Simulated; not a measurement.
# Cd2SrSb2, a composed functional: a self-consistent calculation at fixed positions

Program: an electronic-structure code (development build), plane waves with its own PAW datasets. The cell is a known structure type with other elements put in, then strained and with its atoms displaced. It was generated, and needn't be a real material.

## Input

Lengths are in Å, energies in eV and positions fractional. Keys for the starting density, mixing and convergence are left out.

```yaml
crystal:
  lattice:
    - [2.422196, 4.122701, 0.020315]
    - [-2.405911, 4.113299, 0.064542]
    - [-0.075834, 0.084006, 8.050668]
  atoms:
    - { symbol: Cd, position: [0.372395, 0.355407, 0.674932] }
    - { symbol: Cd, position: [0.582735, 0.717295, 0.389838] }
    - { symbol: Sr, position: [0.994893, 0.012094, 0.017959] }
    - { symbol: Sb, position: [0.337552, 0.350146, 0.251053] }
    - { symbol: Sb, position: [0.698983, 0.592381, 0.766366] }
kpoints:
  mp_grid: { grid: [3, 3, 1], shift: [0, 0, 0] }
magnetization:
  spin_polarized: false
scf:
  occupations: { method: fermi_dirac }
hamiltonian:
  pseudopotentials: { kind: paw }
  xc: { preset: r2scan0, exx: 0.259 }
basis:
  ecutwfc: 500
```

## Result

The hybrid ran on the mesh above. Its free energy and density were then corrected to a 4×4×3 mesh, by adding the change that an r2SCAN run showed between the two meshes.

- Free energy: -33091.2772 eV per cell, -6618.2554 eV per atom (its zero depends on the PAW datasets)
- Valence electrons: 80
- k-points at the start of the run: 5
- Spin: not polarised

Electrons near each atom are the smooth valence density's integral over a sphere (radii in Å: Cd 1.40, Sr 1.40, Sb 1.40). The spheres may overlap, only waves up to 11 Å⁻¹ are summed, and the values aren't ionic charges.

| Atom | Electrons |
|---|---|
| Cd 1 | 18.74 |
| Cd 2 | 18.64 |
| Sr 3 | 7.99 |
| Sb 4 | 13.21 |
| Sb 5 | 13.32 |

Long-wave Fourier components of the smooth valence density, as its integral over the cell times exp(-iG·r), in electrons:

| h k l | d, Å | Re | Im |
|---|---|---|---|
| 0 0 1 | 8.048 | -13.0 | 3.61 |
| 1 0 0 | 4.172 | -28.1 | -2.21 |
| 0 1 0 | 4.157 | -22.8 | -0.40 |
| 1 1 0 | 4.117 | -8.03 | -0.15 |
| 0 0 2 | 4.024 | -22.1 | 3.77 |
| 0 1 1 | 3.734 | 17.3 | -15.4 |
| 1 0 -1 | 3.713 | 24.5 | -0.13 |
| 1 1 1 | 3.697 | 7.06 | 4.74 |
| 1 0 1 | 3.696 | 15.9 | 0.95 |
| 0 1 -1 | 3.654 | 5.28 | 3.65 |
| 1 1 -1 | 3.635 | 12.7 | 1.13 |
| 0 1 2 | 2.930 | -1.23 | 12.0 |
| 1 1 2 | 2.908 | 34.6 | -14.0 |
| 1 0 -2 | 2.905 | 30.4 | 11.6 |

This state isn't known to be the ground state.
